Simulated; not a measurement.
# Tm2S4Na2, PBE: a self-consistent calculation at fixed positions

Program: an electronic-structure code (development build), plane waves with its own PAW datasets. The cell matches entry 4030531 of the Crystallography Open Database, at 1.020 times its volume per atom.

## Input

Lengths are in Å, energies in eV and positions fractional. Keys for the starting density, mixing and convergence are left out.

```yaml
crystal:
  lattice:
    - [1.97068419, 1.13777207, 6.63198464]
    - [-3.94136838, 2.27554414, 13.26396927]
    - [0.0, -2.2755542, 6.63198464]
  atoms:
    - { symbol: Tm, position: [0.0, 0.0, 0.0], spin: 2.0 }
    - { symbol: Tm, position: [0.0, 0.5, 0.0], spin: -2.0 }
    - { symbol: S, position: [0.25731, 0.128655, 0.25731], spin: 0.0 }
    - { symbol: S, position: [0.25731, 0.628655, 0.25731], spin: 0.0 }
    - { symbol: S, position: [0.74269, 0.371345, 0.74269], spin: 0.0 }
    - { symbol: S, position: [0.74269, 0.871345, 0.74269], spin: 0.0 }
    - { symbol: Na, position: [0.5, 0.25, 0.5], spin: 0.0 }
    - { symbol: Na, position: [0.5, 0.75, 0.5], spin: 0.0 }
kpoints:
  mp_grid: { grid: [5, 3, 5], shift: [0.0, 0.5, 0.0] }
magnetization:
  spin_polarized: true
scf:
  occupations: { method: fermi_dirac }
hamiltonian:
  pseudopotentials: { kind: paw }
  xc: pbe
basis:
  ecutwfc: 420
```

## Result

- Free energy: -32417.7098 eV per cell, -4052.2137 eV per atom (its zero depends on the PAW datasets)
- Energy extrapolated to zero smearing: -32417.5219 eV per cell
- Valence electrons: 88
- k-points at the start of the run: 38 (the crystal's symmetry wasn't imposed)
- Spin: collinear
- Total spin moment of the cell: about 0.0 μB

Electrons near each atom are the smooth valence density's integral over a sphere (radii in Å: Tm 1.40, S 1.32, Na 1.40). The spheres may overlap, only waves up to 11 Å⁻¹ are summed, and the values aren't ionic charges. The spin moments are the program's own, from other spheres that don't overlap.

| Atom | Electrons | Spin moment, μB |
|---|---|---|
| Tm 1 | 20.77 | 1.67 |
| Tm 2 | 20.77 | -1.67 |
| S 3 | 5.38 | 0.03 |
| S 4 | 5.38 | -0.03 |
| S 5 | 5.38 | -0.03 |
| S 6 | 5.38 | 0.03 |
| Na 7 | 8.24 | 0.00 |
| Na 8 | 8.24 | 0.00 |

Long-wave Fourier components of the smooth valence density, as its integral over the cell times exp(-iG·r), in electrons:

| h k l | d, Å | Re | Im |
|---|---|---|---|
| 1 2 1 | 6.632 | 27.9 | 0.00 |
| 0 0 1 | 3.364 | 18.8 | 0.00 |
| 1 0 0 | 3.364 | 18.8 | 0.00 |
| 0 2 0 | 3.364 | 18.8 | 0.00 |
| 2 4 2 | 3.316 | 34.8 | 0.00 |
| 1 0 1 | 3.229 | 34.2 | 0.00 |
| 0 2 1 | 3.229 | 34.2 | 0.00 |
| 1 2 0 | 3.229 | 34.2 | 0.00 |
| 1 2 2 | 2.814 | 52.4 | 0.00 |
| 2 2 1 | 2.814 | 52.4 | 0.00 |
| 1 4 1 | 2.814 | 52.4 | 0.00 |
| 2 2 2 | 2.591 | 14.2 | 0.00 |
| 1 4 2 | 2.591 | 14.2 | 0.00 |
| 2 4 1 | 2.591 | 14.2 | 0.00 |

This state isn't known to be the ground state. An open f shell has many self-consistent states, and a run often ends in a higher one.
